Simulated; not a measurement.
# Fe4As4S4, PBE: a self-consistent calculation at fixed positions

Program: an electronic-structure code (development build), plane waves with its own PAW datasets. The cell is disordered. It was generated, and needn't be a real material.

## Input

Lengths are in Å, energies in eV and positions fractional. Keys for the starting density, mixing and convergence are left out.

```yaml
crystal:
  lattice:
    - [5.052155, 0.23967, 0.139267]
    - [0.823908, 5.216918, 0.232335]
    - [-0.589077, -0.601275, 7.101159]
  atoms:
    - { symbol: Fe, position: [0.046883, 0.32066, 0.329647] }
    - { symbol: Fe, position: [0.949192, 0.568344, 0.887854] }
    - { symbol: Fe, position: [0.324706, 0.253754, 0.662765] }
    - { symbol: Fe, position: [0.477682, 0.089066, 0.162391] }
    - { symbol: As, position: [0.182502, 0.766388, 0.143964] }
    - { symbol: As, position: [0.895723, 0.149334, 0.014252] }
    - { symbol: As, position: [0.867278, 0.912504, 0.386642] }
    - { symbol: As, position: [0.380757, 0.607581, 0.438137] }
    - { symbol: S, position: [0.811449, 0.578647, 0.573199] }
    - { symbol: S, position: [0.825865, 0.083076, 0.693243] }
    - { symbol: S, position: [0.475113, 0.455302, 0.963582] }
    - { symbol: S, position: [0.449039, 0.775491, 0.752428] }
kpoints:
  mp_grid: { grid: [4, 4, 3], shift: [0.0, 0.5, 0.5] }
magnetization:
  spin_polarized: false
scf:
  occupations: { method: fermi_dirac }
  lower_state_search: "off"
hamiltonian:
  pseudopotentials: { kind: paw }
  xc: pbe
basis:
  ecutwfc: 420
```

## Result

- Free energy: -40944.2335 eV per cell, -3412.0195 eV per atom (its zero depends on the PAW datasets)
- Energy extrapolated to zero smearing: -40943.9162 eV per cell
- Valence electrons: 148
- k-points at the start of the run: 24
- Spin: not polarised

Electrons near each atom are the smooth valence density's integral over a sphere (radii in Å: Fe 1.40, As 1.40, S 1.32). The spheres may overlap, only waves up to 11 Å⁻¹ are summed, and the values aren't ionic charges.

| Atom | Electrons |
|---|---|
| Fe 1 | 15.64 |
| Fe 2 | 15.63 |
| Fe 3 | 15.40 |
| Fe 4 | 15.55 |
| As 5 | 14.50 |
| As 6 | 14.37 |
| As 7 | 14.35 |
| As 8 | 14.27 |
| S 9 | 5.64 |
| S 10 | 5.41 |
| S 11 | 5.52 |
| S 12 | 5.41 |

Long-wave Fourier components of the smooth valence density, as its integral over the cell times exp(-iG·r), in electrons:

| h k l | d, Å | Re | Im |
|---|---|---|---|
| 0 0 1 | 7.132 | 1.98 | -16.3 |
| 0 1 0 | 5.172 | -1.02 | -8.34 |
| 1 0 0 | 4.948 | 16.1 | -11.3 |
| 0 1 -1 | 4.271 | 2.57 | 13.5 |
| 1 0 -1 | 4.163 | 14.7 | 12.3 |
| 0 1 1 | 4.107 | 10.4 | -18.4 |
| 1 1 0 | 3.999 | -4.93 | 13.6 |
| 1 0 1 | 3.974 | 2.49 | 1.10 |
| 1 1 -1 | 3.600 | 1.46 | 10.1 |
| 0 0 2 | 3.566 | 0.83 | 3.37 |
| 1 1 1 | 3.386 | 5.72 | -14.4 |
| 1 -1 0 | 3.262 | -4.94 | 11.7 |
| 0 1 -2 | 2.994 | 4.72 | 30.3 |
| 1 -1 -1 | 2.974 | -39.3 | -27.5 |

This state isn't known to be the ground state.
